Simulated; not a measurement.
# YCo5, PBE: a self-consistent calculation at fixed positions

Program: an electronic-structure code (development build), plane waves with its own PAW datasets. The cell is strained, with displaced atoms. It was generated, and needn't be a real material.

## Input

Lengths are in Å, energies in eV and positions fractional. Keys for the starting density, mixing and convergence are left out.

```yaml
crystal:
  lattice:
    - [2.431161, 4.229765, -0.000763]
    - [-2.65753, 4.360459, 0.0642]
    - [-0.052157, 0.029405, 3.988341]
  atoms:
    - { symbol: "Y", position: [0.037184, 0.954789, 0.000137] }
    - { symbol: Co, position: [0.454401, 0.519033, 0.499094] }
    - { symbol: Co, position: [0.518888, 0.032856, 0.524878] }
    - { symbol: Co, position: [0.995758, 0.515119, 0.499083] }
    - { symbol: Co, position: [0.335286, 0.347603, 0.009131] }
    - { symbol: Co, position: [0.637684, 0.694302, 0.015132] }
kpoints:
  mp_grid: { grid: [4, 4, 5], shift: [0.0, 0.0, 0.0] }
magnetization:
  spin_polarized: false
scf:
  occupations: { method: fermi_dirac }
  lower_state_search: "off"
hamiltonian:
  pseudopotentials: { kind: paw }
  xc: pbe
basis:
  ecutwfc: 420
```

## Result

- Free energy: -29478.6395 eV per cell, -4913.1066 eV per atom (its zero depends on the PAW datasets)
- Energy extrapolated to zero smearing: -29478.3979 eV per cell
- Valence electrons: 96
- k-points at the start of the run: 42
- Spin: not polarised

Electrons near each atom are the smooth valence density's integral over a sphere (radii in Å: Y 1.40, Co 1.39). The spheres may overlap, only waves up to 11 Å⁻¹ are summed, and the values aren't ionic charges.

| Atom | Electrons |
|---|---|
| Y 1 | 8.96 |
| Co 2 | 16.91 |
| Co 3 | 16.75 |
| Co 4 | 16.82 |
| Co 5 | 16.88 |
| Co 6 | 16.76 |

Long-wave Fourier components of the smooth valence density, as its integral over the cell times exp(-iG·r), in electrons:

| h k l | d, Å | Re | Im |
|---|---|---|---|
| 0 1 0 | 4.476 | -21.1 | 4.08 |
| 1 1 0 | 4.290 | -19.7 | 9.06 |
| 1 0 0 | 4.277 | -23.5 | -5.15 |
| 0 0 1 | 3.987 | -7.11 | -0.12 |
| 0 1 1 | 3.022 | 7.38 | 5.78 |
| 1 1 1 | 2.941 | 4.74 | -7.04 |
| 1 0 -1 | 2.938 | 2.24 | 0.09 |
| 0 1 -1 | 2.934 | 5.26 | -0.06 |
| 1 1 -1 | 2.901 | 6.61 | -5.06 |
| 1 0 1 | 2.896 | 2.24 | -1.49 |
| 1 2 0 | 2.550 | 16.5 | 0.67 |
| 1 -1 0 | 2.541 | 13.4 | 4.92 |
| 2 1 0 | 2.439 | 14.7 | -9.04 |
| 0 2 0 | 2.238 | 21.3 | -3.70 |

This state isn't known to be the ground state.
